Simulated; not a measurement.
# Se2Na2Cu2, a composed functional: a self-consistent calculation at fixed positions

Program: an electronic-structure code (development build), plane waves with its own PAW datasets. The cell is strained, with displaced atoms. It was generated, and needn't be a real material.

## Input

Lengths are in Å, energies in eV and positions fractional. Keys for the starting density, mixing and convergence are left out.

```yaml
crystal:
  lattice:
    - [4.147671, -0.014641, 0.051134]
    - [-0.014641, 4.150088, 0.035219]
    - [0.085057, 0.058584, 6.847085]
  atoms:
    - { symbol: Se, position: [0.275719, 0.293877, 0.74284] }
    - { symbol: Se, position: [0.7211, 0.732124, 0.293109] }
    - { symbol: Na, position: [0.281309, 0.274498, 0.142762] }
    - { symbol: Na, position: [0.731085, 0.796775, 0.839491] }
    - { symbol: Cu, position: [0.734442, 0.175176, 0.516917], spin: 1.0 }
    - { symbol: Cu, position: [0.237918, 0.841745, 0.451415], spin: 1.0 }
kpoints:
  mp_grid: { grid: [3, 3, 2], shift: [0, 0, 0] }
magnetization:
  spin_polarized: true
scf:
  occupations: { method: gaussian, width: 0.0161 }
hamiltonian:
  pseudopotentials: { kind: paw }
  xc: { exchange: pbe, correlation: pbe, exx: { coeff: 0.29 } }
basis:
  ecutwfc: 420
```

## Result

The hybrid ran on the mesh above. Its free energy and density were then corrected to a 4×4×3 mesh, by adding the change that a PBE run showed between the two meshes.

- Free energy: -27167.3653 eV per cell, -4527.8942 eV per atom (its zero depends on the PAW datasets)
- Valence electrons: 88
- k-points at the start of the run: 10
- Spin: collinear, with every site's spin moment under 0.01 μB

Electrons near each atom are the smooth valence density's integral over a sphere (radii in Å: Se 1.40, Na 1.40, Cu 1.40). The spheres may overlap, only waves up to 11 Å⁻¹ are summed, and the values aren't ionic charges.

| Atom | Electrons |
|---|---|
| Se 1 | 15.05 |
| Se 2 | 15.20 |
| Na 3 | 8.30 |
| Na 4 | 8.30 |
| Cu 5 | 18.53 |
| Cu 6 | 18.59 |

Long-wave Fourier components of the smooth valence density, as the integral over the cell of the density times exp(-iG·r), in electrons:

| h k l | d, Å | Re | Im |
|---|---|---|---|
| 0 0 1 | 6.845 | -30.0 | -2.36 |
| 0 1 0 | 4.150 | 12.4 | -0.72 |
| 1 0 0 | 4.147 | -7.15 | -0.03 |
| 1 0 1 | 3.586 | 5.45 | -3.85 |
| 0 1 1 | 3.576 | 3.18 | -3.30 |
| 0 1 -1 | 3.522 | -31.5 | -0.86 |
| 1 0 -1 | 3.508 | -5.80 | -3.82 |
| 0 0 2 | 3.422 | 1.11 | 10.2 |
| 1 -1 0 | 2.944 | 9.05 | 0.81 |
| 1 1 0 | 2.922 | -7.76 | 5.68 |
| 1 1 1 | 2.717 | -36.7 | -1.42 |
| 1 -1 1 | 2.710 | 21.5 | 6.19 |
| 1 -1 -1 | 2.699 | 33.3 | 1.73 |
| 1 0 2 | 2.672 | -3.46 | 2.85 |

This state isn't known to be the ground state.
